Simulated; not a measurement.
# O2SeNd2, revPBE +U with spin-orbit coupling: a self-consistent calculation at fixed positions

Program: an electronic-structure code (development build), plane waves with its own PAW datasets. The cell is strained, with displaced atoms. It was generated, and needn't be a real material.

## Input

Lengths are in Å, energies in eV and positions fractional. Keys for the starting density, mixing and convergence are left out.

```yaml
crystal:
  lattice:
    - [1.910184, 3.588136, -0.065588]
    - [-1.791478, 3.519601, 0.00566]
    - [-0.125199, -0.060799, 7.139421]
  atoms:
    - { symbol: O, position: [0.381101, 0.255721, 0.6265] }
    - { symbol: O, position: [0.624288, 0.704159, 0.371548] }
    - { symbol: Se, position: [0.046139, 0.993124, 0.992237] }
    - { symbol: Nd, position: [0.36363, 0.332177, 0.29745], spin: 3, spin_axis: [-0.01753, -0.00851, 0.99981] }
    - { symbol: Nd, position: [0.6785, 0.610265, 0.695522], spin: -3, spin_axis: [-0.01753, -0.00851, 0.99981] }
kpoints:
  mp_grid: { grid: [5, 6, 3], shift: [0.0, 0.5, 0.5] }
magnetization:
  noncollinear: true
  spin_orbit: true
scf:
  occupations: { method: gaussian, width: 0.1029 }
hamiltonian:
  pseudopotentials: { kind: paw_fr }
  xc: revpbe
  hubbard:
    projectors: all-electron-ortho-atomic
    sites: [{ species: Nd, l: f, u_eff: 3.68 }]
basis:
  ecutwfc: 420
```

## Result

- Free energy: -21309.5265 eV per cell, -4261.9053 eV per atom (its zero depends on the PAW datasets)
- Energy extrapolated to zero smearing: -21309.5265 eV per cell
- Valence electrons: 56
- k-points at the start of the run: 90
- Spin: spinor wavefunctions
- Total spin moment of the cell: about (-0.2, -0.1, 0.0) μB

Electrons near each atom are the smooth valence density's integral over a sphere (radii in Å: O 0.95, Se 1.40, Nd 1.40). The spheres may overlap, only waves up to 11 Å⁻¹ are summed, and the values aren't ionic charges. The spin moments are the program's own, under a smooth weight round each atom that overlaps its neighbours', so an atom can show some of a neighbour's spin and they needn't add up to the total.

| Atom | Electrons | Spin moment (x, y, z), μB |
|---|---|---|
| O 1 | 5.75 | -0.03, 0.03, -0.04 |
| O 2 | 5.76 | 0.02, -0.03, 0.04 |
| Se 3 | 15.16 | 0.00, 0.00, 0.00 |
| Nd 4 | 11.65 | 0.96, -1.62, 1.93 |
| Nd 5 | 11.65 | -1.13, 1.53, -1.91 |

Eigenvalues of the Hubbard occupation matrices (spin and orbital together):

- Nd 4 4f: 0.01 0.01 0.01 0.01 0.01 0.01 0.02 0.02 0.03 0.03 0.03 1.00 1.00 1.00
- Nd 5 4f: 0.01 0.01 0.01 0.01 0.01 0.01 0.02 0.02 0.02 0.03 0.04 1.00 1.00 1.00

Long-wave Fourier components of the smooth valence density, as its integral over the cell times exp(-iG·r), in electrons:

| h k l | d, Å | Re | Im |
|---|---|---|---|
| 0 0 1 | 7.135 | -0.51 | 0.53 |
| 0 0 2 | 3.567 | -0.88 | 0.60 |
| 1 1 0 | 3.552 | 1.50 | -3.82 |
| 1 0 0 | 3.328 | -3.97 | -2.15 |
| 0 1 0 | 3.235 | 0.78 | -1.38 |
| 1 1 -1 | 3.200 | 8.77 | -2.67 |
| 1 1 1 | 3.160 | 23.3 | -1.44 |
| 1 0 -1 | 3.064 | 23.5 | -5.70 |
| 0 1 1 | 2.974 | 11.7 | 0.62 |
| 1 0 1 | 2.971 | 11.7 | -1.81 |
| 0 1 -1 | 2.919 | 17.1 | 1.16 |
| 1 1 -2 | 2.537 | 10.9 | -3.85 |
| 1 1 2 | 2.497 | 12.5 | -0.92 |
| 1 0 -2 | 2.484 | 13.7 | -3.62 |

This state isn't known to be the ground state. An open f shell has many self-consistent states, and a run often ends in a higher one.
